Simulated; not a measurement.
# Yb2Sb2, r2SCAN: a self-consistent calculation at fixed positions

Program: an electronic-structure code (development build), plane waves with its own PAW datasets. The cell is strained, with displaced atoms. It was generated, and needn't be a real material.

## Input

Lengths are in Å, energies in eV and positions fractional. Keys for the starting density, mixing and convergence are left out.

```yaml
crystal:
  lattice:
    - [-2.9693, -0.000758, 2.958366]
    - [2.971204, -0.008452, 2.96027]
    - [-0.007694, 5.884569, -0.009211]
  atoms:
    - { symbol: Yb, position: [0.015881, 0.004241, 0.019691] }
    - { symbol: Yb, position: [0.470945, 0.48993, 0.495886] }
    - { symbol: Sb, position: [0.018604, 0.993752, 0.510015] }
    - { symbol: Sb, position: [0.519751, 0.501466, 0.010413] }
kpoints:
  mp_grid: { grid: [4, 4, 3], shift: [0.5, 0.5, 0.0] }
magnetization:
  spin_polarized: false
scf:
  occupations: { method: fermi_dirac, width: 0.1126 }
  lower_state_search: "off"
hamiltonian:
  pseudopotentials: { kind: paw }
  xc: r2scan
basis:
  ecutwfc: 500
```

## Result

- Free energy: -40613.6697 eV per cell, -10153.4174 eV per atom (its zero depends on the PAW datasets)
- Energy extrapolated to zero smearing: -40613.4978 eV per cell
- Valence electrons: 78
- k-points at the start of the run: 24
- Spin: not polarised

Electrons near each atom are the smooth valence density's integral over a sphere (radii in Å: Yb 1.40, Sb 1.40). The spheres may overlap, only waves up to 11 Å⁻¹ are summed, and the values aren't ionic charges.

| Atom | Electrons |
|---|---|
| Yb 1 | 22.11 |
| Yb 2 | 22.13 |
| Sb 3 | 13.42 |
| Sb 4 | 13.41 |

Long-wave Fourier components of the smooth valence density, as the integral over the cell of the density times exp(-iG·r), in electrons:

| h k l | d, Å | Re | Im |
|---|---|---|---|
| 0 0 1 | 5.885 | -0.16 | -3.22 |
| 0 1 0 | 4.194 | 0.02 | -1.19 |
| 1 0 0 | 4.191 | 0.23 | -5.35 |
| 0 1 -1 | 3.422 | 15.4 | 0.80 |
| 1 0 -1 | 3.415 | 15.2 | 4.30 |
| 1 0 1 | 3.413 | 14.9 | 3.40 |
| 0 1 1 | 3.409 | 15.2 | -0.10 |
| 1 -1 0 | 2.970 | 49.9 | -1.65 |
| 1 1 0 | 2.959 | 49.4 | 0.04 |
| 0 0 2 | 2.942 | 49.3 | -5.37 |
| 1 -1 1 | 2.654 | -0.07 | -4.87 |
| 1 -1 -1 | 2.649 | 0.07 | -0.28 |
| 1 1 -1 | 2.647 | 0.35 | -3.73 |
| 1 1 1 | 2.640 | 0.01 | -8.25 |

This state isn't known to be the ground state.
